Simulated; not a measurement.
# Fe2, LDA: a self-consistent calculation at fixed positions

Program: an electronic-structure code (development build), plane waves with its own PAW datasets. The cell is a known structure type with other elements put in, at an estimated volume. It was generated, and needn't be a real material.

## Input

Lengths are in Å, energies in eV and positions fractional. Keys for the starting density, mixing and convergence are left out.

```yaml
crystal:
  lattice:
    - [3.61185326, 1.80592663, 1.80592663]
    - [1.80592663, 3.61185326, 1.80592663]
    - [1.80592663, 1.80592663, 3.61185326]
  atoms:
    - { symbol: Fe, position: [0.0, 0.0, 0.0], spin: 3.32, spin_axis: [0.0, 0.0, 1.0] }
    - { symbol: Fe, position: [0.5, 0.5, 0.5], spin: 3.32, spin_axis: [0.81484, 0.0, -0.57969] }
kpoints:
  mp_grid: { grid: [8, 8, 8], shift: [0.0, 0.0, 0.0] }
magnetization:
  noncollinear: true
  spin_orbit: false
scf:
  occupations: { method: methfessel_paxton, width: 0.1956 }
hamiltonian:
  pseudopotentials: { kind: paw }
  xc: lda
basis:
  ecutwfc: 420
```

## Result

The moments were held by a constraint that the input above leaves out: spin_locking {"lock_directions": true}.

- Free energy: -8839.3748 eV per cell, -4419.6874 eV per atom (its zero depends on the PAW datasets)
- Energy extrapolated to zero smearing: -8839.3740 eV per cell
- Valence electrons: 32
- k-points at the start of the run: 65
- Spin: spinor wavefunctions
- Total spin moment of the cell: about (1.4, 0.0, 0.7) μB

Electrons near each atom are the smooth valence density's integral over a sphere (radii in Å: Fe 1.40). The spheres may overlap, only waves up to 11 Å⁻¹ are summed, and the values aren't ionic charges. The spin moments are the program's own, under a smooth weight round each atom that overlaps its neighbours', so an atom can show some of a neighbour's spin and they needn't add up to the total.

| Atom | Electrons | Spin moment (x, y, z), μB |
|---|---|---|
| Fe 1 | 15.92 | 0.02, 0.00, 1.65 |
| Fe 2 | 15.92 | 1.35, 0.00, -0.94 |

Long-wave Fourier components of the smooth valence density, as its integral over the cell times exp(-iG·r), in electrons:

| h k l | d, Å | Re | Im |
|---|---|---|---|
| 2 2 2 | 2.085 | 17.4 | 0.00 |
| 1 0 1 | 2.085 | 17.3 | 0.00 |
| 1 1 0 | 2.085 | 17.3 | 0.00 |
| 0 1 1 | 2.085 | 17.3 | 0.00 |
| 1 1 2 | 1.806 | 15.0 | 0.00 |
| 2 1 1 | 1.806 | 15.0 | 0.00 |
| 1 2 1 | 1.806 | 15.0 | 0.00 |
| 2 3 3 | 1.277 | 9.03 | 0.00 |
| 3 2 3 | 1.277 | 9.03 | 0.00 |
| 0 1 -1 | 1.277 | 8.99 | 0.00 |
| 1 0 -1 | 1.277 | 8.99 | 0.00 |
| 1 -1 0 | 1.277 | 8.99 | 0.00 |
| 3 3 2 | 1.277 | 9.03 | 0.00 |
| 0 0 2 | 1.089 | 6.22 | 0.00 |
